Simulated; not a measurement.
# SnNPd2, a composed functional: a self-consistent calculation at fixed positions

Program: an electronic-structure code (development build), plane waves with its own PAW datasets. The cell is a known structure type with other elements put in, then strained and with its atoms displaced. It was generated, and needn't be a real material.

## Input

Lengths are in Å, energies in eV and positions fractional. Keys for the starting density, mixing and convergence are left out.

```yaml
crystal:
  lattice:
    - [-0.008582, 3.126238, 3.156404]
    - [3.053238, 0.068141, 3.079681]
    - [3.133193, 3.129471, -0.011814]
  atoms:
    - { symbol: Sn, position: [0.516008, 0.505515, 0.487436] }
    - { symbol: "N", position: [0.004436, 0.998046, 0.996625] }
    - { symbol: Pd, position: [0.248356, 0.264405, 0.246851] }
    - { symbol: Pd, position: [0.767588, 0.749605, 0.741445] }
kpoints:
  mp_grid: { grid: [5, 5, 5], shift: [0.0, 0.0, 0.0] }
magnetization:
  spin_polarized: false
scf:
  occupations: { method: fermi_dirac }
  lower_state_search: "off"
hamiltonian:
  pseudopotentials: { kind: paw }
  xc: { exchange: { rpw86: 0.81, b88: 0.19 }, correlation: lyp }
basis:
  ecutwfc: 420
```

## Result

- Free energy: -20468.7855 eV per cell, -5117.1964 eV per atom (its zero depends on the PAW datasets)
- Energy extrapolated to zero smearing: -20468.7203 eV per cell
- Valence electrons: 55
- k-points at the start of the run: 63
- Spin: not polarised

Electrons near each atom are the smooth valence density's integral over a sphere (radii in Å: Sn 1.40, N 1.02, Pd 1.40). The spheres may overlap, only waves up to 11 Å⁻¹ are summed, and the values aren't ionic charges.

| Atom | Electrons |
|---|---|
| Sn 1 | 12.44 |
| N 2 | 4.38 |
| Pd 3 | 17.31 |
| Pd 4 | 17.31 |

Long-wave Fourier components of the smooth valence density, as its integral over the cell times exp(-iG·r), in electrons:

| h k l | d, Å | Re | Im |
|---|---|---|---|
| 0 0 1 | 3.621 | -5.98 | -0.67 |
| 1 0 0 | 3.616 | -3.91 | 0.75 |
| 1 1 1 | 3.603 | -5.44 | 0.54 |
| 0 1 0 | 3.499 | -6.59 | 0.41 |
| 1 1 0 | 3.123 | -12.2 | 1.06 |
| 0 1 1 | 3.096 | -12.1 | 0.66 |
| 1 0 1 | 3.093 | -12.1 | 0.11 |
| 1 0 -1 | 2.231 | 25.5 | -2.68 |
| 2 1 1 | 2.221 | 25.3 | -2.83 |
| 1 1 2 | 2.214 | 25.4 | -0.16 |
| 0 1 -1 | 2.174 | 24.7 | -2.03 |
| 1 2 1 | 2.167 | 24.6 | -2.18 |
| 1 -1 0 | 2.163 | 24.5 | -0.57 |
| 2 1 0 | 1.902 | -3.92 | 1.20 |

This state isn't known to be the ground state.
